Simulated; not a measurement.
# YO3H3, B3LYP: a self-consistent calculation at fixed positions

Program: an electronic-structure code (development build), plane waves with its own PAW datasets. The system is an isolated atom, molecule or cluster in a periodic box.

## Input

Lengths are in Å, energies in eV and positions fractional. Keys for the starting density, mixing and convergence are left out.

```yaml
crystal:
  lattice:
    - [12.300234, 0.0, 0.0]
    - [0.0, 12.062234, 0.0]
    - [0.0, 0.0, 12.820125]
  atoms:
    - { symbol: "Y", position: [0.457755558, 0.397943276, 0.53088911] }
    - { symbol: O, position: [0.358106372, 0.579529987, 0.496801535] }
    - { symbol: H, position: [0.405113669, 0.634827829, 0.479310478] }
    - { symbol: O, position: [0.602424581, 0.447729198, 0.656415812] }
    - { symbol: H, position: [0.641893628, 0.505623329, 0.643729743] }
    - { symbol: O, position: [0.554431172, 0.365172171, 0.377935589] }
    - { symbol: H, position: [0.608531221, 0.417271079, 0.343584188] }
kpoints:
  mp_grid: { grid: [1, 1, 1], shift: [0, 0, 0] }
magnetization:
  spin_polarized: false
scf:
  occupations: { method: fermi_dirac }
hamiltonian:
  pseudopotentials: { kind: paw }
  xc: b3lyp
basis:
  ecutwfc: 420
```

## Result

- Free energy: -5616.5599 eV per cell, -802.3657 eV per atom (its zero depends on the PAW datasets)
- Valence electrons: 32
- k-points at the start of the run: 1
- Spin: not polarised

Electrons near each atom are the smooth valence density's integral over a sphere (radii in Å: Y 1.40, O 0.95, H 0.66). The spheres may overlap, only waves up to 11 Å⁻¹ are summed, and the values aren't ionic charges.

| Atom | Electrons |
|---|---|
| Y 1 | 8.53 |
| O 2 | 5.79 |
| H 3 | 1.22 |
| O 4 | 5.85 |
| H 5 | 1.36 |
| O 6 | 5.72 |
| H 7 | 0.93 |

Long-wave Fourier components of the smooth valence density, as its integral over the cell times exp(-iG·r), in electrons:

| h k l | d, Å | Re | Im |
|---|---|---|---|
| 0 0 1 | 12.820 | -25.6 | 2.41 |
| 1 0 0 | 12.300 | -26.1 | -0.71 |
| 0 1 0 | 12.062 | -25.6 | -9.06 |
| 1 0 1 | 8.876 | 19.2 | 1.86 |
| 1 0 -1 | 8.876 | 22.3 | 4.77 |
| 0 1 1 | 8.785 | 19.5 | 2.91 |
| 0 1 -1 | 8.785 | 21.2 | 9.65 |
| 1 1 0 | 8.612 | 25.1 | 9.61 |
| 1 -1 0 | 8.612 | 16.1 | -8.54 |
| 1 1 1 | 7.149 | -16.8 | -7.60 |
| 1 1 -1 | 7.149 | -22.6 | -11.3 |
| 1 -1 1 | 7.149 | -12.0 | 6.79 |
| 1 -1 -1 | 7.149 | -13.9 | 0.97 |
| 0 0 2 | 6.410 | 11.9 | -2.21 |

This state isn't known to be the ground state.
